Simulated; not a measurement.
# VO3Pb, r2SCAN: a self-consistent calculation at fixed positions

Program: an electronic-structure code (development build), plane waves with its own PAW datasets. The cell is a known structure type with other elements put in, at an estimated volume. It was generated, and needn't be a real material.

## Input

Lengths are in Å, energies in eV and positions fractional. Keys for the starting density, mixing and convergence are left out.

```yaml
crystal:
  lattice:
    - [3.95814741, 0.0, 0.0]
    - [0.0, 3.95814741, 0.0]
    - [0.0, 0.0, 3.95814741]
  symmetry: { detect: false, time_reversal: true }
  atoms:
    - { symbol: V, position: [0.0, 0.0, 0.0], spin: 1.0 }
    - { symbol: O, position: [0.5, 0.0, 0.0] }
    - { symbol: O, position: [0.0, 0.5, 0.0] }
    - { symbol: O, position: [0.0, 0.0, 0.5] }
    - { symbol: Pb, position: [0.5, 0.5, 0.5] }
kpoints:
  mp_grid: { grid: [5, 5, 5], shift: [0.5, 0.5, 0.5] }
magnetization:
  spin_polarized: true
scf:
  occupations: { method: gaussian, width: 0.0141 }
hamiltonian:
  pseudopotentials: { kind: paw }
  xc: r2scan
basis:
  ecutwfc: 500
```

## Result

- Free energy: -16546.1138 eV per cell, -3309.2228 eV per atom (its zero depends on the PAW datasets)
- Energy extrapolated to zero smearing: -16546.1136 eV per cell
- Valence electrons: 45
- k-points at the start of the run: 63
- Spin: collinear
- Total spin moment of the cell: about 1.0 μB

Electrons near each atom are the smooth valence density's integral over a sphere (radii in Å: V 1.40, O 0.95, Pb 1.40). The spheres may overlap, only waves up to 11 Å⁻¹ are summed, and the values aren't ionic charges. The spin moments are the program's own, from other spheres that don't overlap.

| Atom | Electrons | Spin moment, μB |
|---|---|---|
| V 1 | 12.88 | 0.91 |
| O 2 | 5.69 | -0.04 |
| O 3 | 5.69 | -0.03 |
| O 4 | 5.69 | -0.06 |
| Pb 5 | 11.74 | -0.01 |

Long-wave Fourier components of the smooth valence density, as the integral over the cell of the density times exp(-iG·r), in electrons:

| h k l | d, Å | Re | Im |
|---|---|---|---|
| 0 0 1 | 3.958 | 5.43 | 0.00 |
| 0 1 0 | 3.958 | 5.38 | 0.00 |
| 1 0 0 | 3.958 | 5.40 | 0.00 |
| 0 1 1 | 2.799 | 10.4 | 0.00 |
| 0 1 -1 | 2.799 | 10.4 | 0.00 |
| 1 0 1 | 2.799 | 10.4 | 0.00 |
| 1 0 -1 | 2.799 | 10.4 | 0.00 |
| 1 1 0 | 2.799 | 10.3 | 0.00 |
| 1 -1 0 | 2.799 | 10.3 | 0.00 |
| 1 1 1 | 2.285 | -9.59 | 0.00 |
| 1 1 -1 | 2.285 | -9.59 | 0.00 |
| 1 -1 1 | 2.285 | -9.59 | 0.00 |
| 1 -1 -1 | 2.285 | -9.59 | 0.00 |
| 0 0 2 | 1.979 | 18.8 | 0.00 |

This state isn't known to be the ground state.
